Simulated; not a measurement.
# As4F12, r2SCAN: a self-consistent calculation at fixed positions

Program: an electronic-structure code (development build), plane waves with its own PAW datasets. The cell is a known structure type with other elements put in, at an estimated volume. It was generated, and needn't be a real material.

## Input

Lengths are in Å, energies in eV and positions fractional. Keys for the starting density, mixing and convergence are left out.

```yaml
crystal:
  lattice:
    - [6.300827, 0.0, 0.0]
    - [0.0, 6.764238, 0.0]
    - [0.0, 0.0, 4.308451]
  atoms:
    - { symbol: As, position: [0.367, 0.25, 0.059] }
    - { symbol: As, position: [0.133, 0.75, 0.559] }
    - { symbol: As, position: [0.867, 0.25, 0.441] }
    - { symbol: As, position: [0.633, 0.75, 0.941] }
    - { symbol: F, position: [0.525, 0.25, 0.584] }
    - { symbol: F, position: [0.975, 0.75, 0.084] }
    - { symbol: F, position: [0.025, 0.25, 0.916] }
    - { symbol: F, position: [0.475, 0.75, 0.416] }
    - { symbol: F, position: [0.166, 0.066, 0.377] }
    - { symbol: F, position: [0.334, 0.934, 0.877] }
    - { symbol: F, position: [0.666, 0.434, 0.123] }
    - { symbol: F, position: [0.834, 0.566, 0.623] }
    - { symbol: F, position: [0.834, 0.934, 0.623] }
    - { symbol: F, position: [0.666, 0.066, 0.123] }
    - { symbol: F, position: [0.334, 0.566, 0.877] }
    - { symbol: F, position: [0.166, 0.434, 0.377] }
kpoints:
  mp_grid: { grid: [3, 3, 4], shift: [0.5, 0.0, 0.0] }
magnetization:
  spin_polarized: false
scf:
  occupations: { method: fermi_dirac }
  lower_state_search: "off"
hamiltonian:
  pseudopotentials: { kind: paw }
  xc: r2scan
basis:
  ecutwfc: 500
```

## Result

- Free energy: -29168.8630 eV per cell, -1823.0539 eV per atom (its zero depends on the PAW datasets)
- Energy extrapolated to zero smearing: -29168.8630 eV per cell
- Valence electrons: 144
- k-points at the start of the run: 12
- Spin: not polarised

Electrons near each atom are the smooth valence density's integral over a sphere (radii in Å: As 1.40, F 0.96). The spheres may overlap, only waves up to 11 Å⁻¹ are summed, and the values aren't ionic charges.

| Atom | Electrons |
|---|---|
| As 1 | 13.26 |
| As 2 | 13.26 |
| As 3 | 13.26 |
| As 4 | 13.26 |
| F 5 | 6.67 |
| F 6 | 6.67 |
| F 7 | 6.67 |
| F 8 | 6.67 |
| F 9 | 6.69 |
| F 10 | 6.69 |
| F 11 | 6.69 |
| F 12 | 6.69 |
| F 13 | 6.69 |
| F 14 | 6.69 |
| F 15 | 6.69 |
| F 16 | 6.69 |

Long-wave Fourier components of the smooth valence density, as its integral over the cell times exp(-iG·r), in electrons:

| h k l | d, Å | Re | Im |
|---|---|---|---|
| 0 1 1 | 3.634 | -17.0 | 0.00 |
| 0 1 -1 | 3.634 | 17.0 | 0.00 |
| 1 0 1 | 3.557 | -23.4 | 0.00 |
| 1 0 -1 | 3.557 | -23.4 | 0.00 |
| 0 2 0 | 3.382 | -33.3 | 0.00 |
| 2 0 0 | 3.150 | -4.66 | 0.00 |
| 1 1 1 | 3.148 | -19.5 | 0.00 |
| 1 1 -1 | 3.148 | -19.5 | 0.00 |
| 1 -1 1 | 3.148 | 19.5 | 0.00 |
| 1 -1 -1 | 3.148 | 19.5 | 0.00 |
| 2 1 0 | 2.856 | 16.0 | 0.00 |
| 2 -1 0 | 2.856 | -16.0 | 0.00 |
| 2 0 1 | 2.543 | -8.34 | 0.00 |
| 2 0 -1 | 2.543 | 8.34 | 0.00 |

This state isn't known to be the ground state.
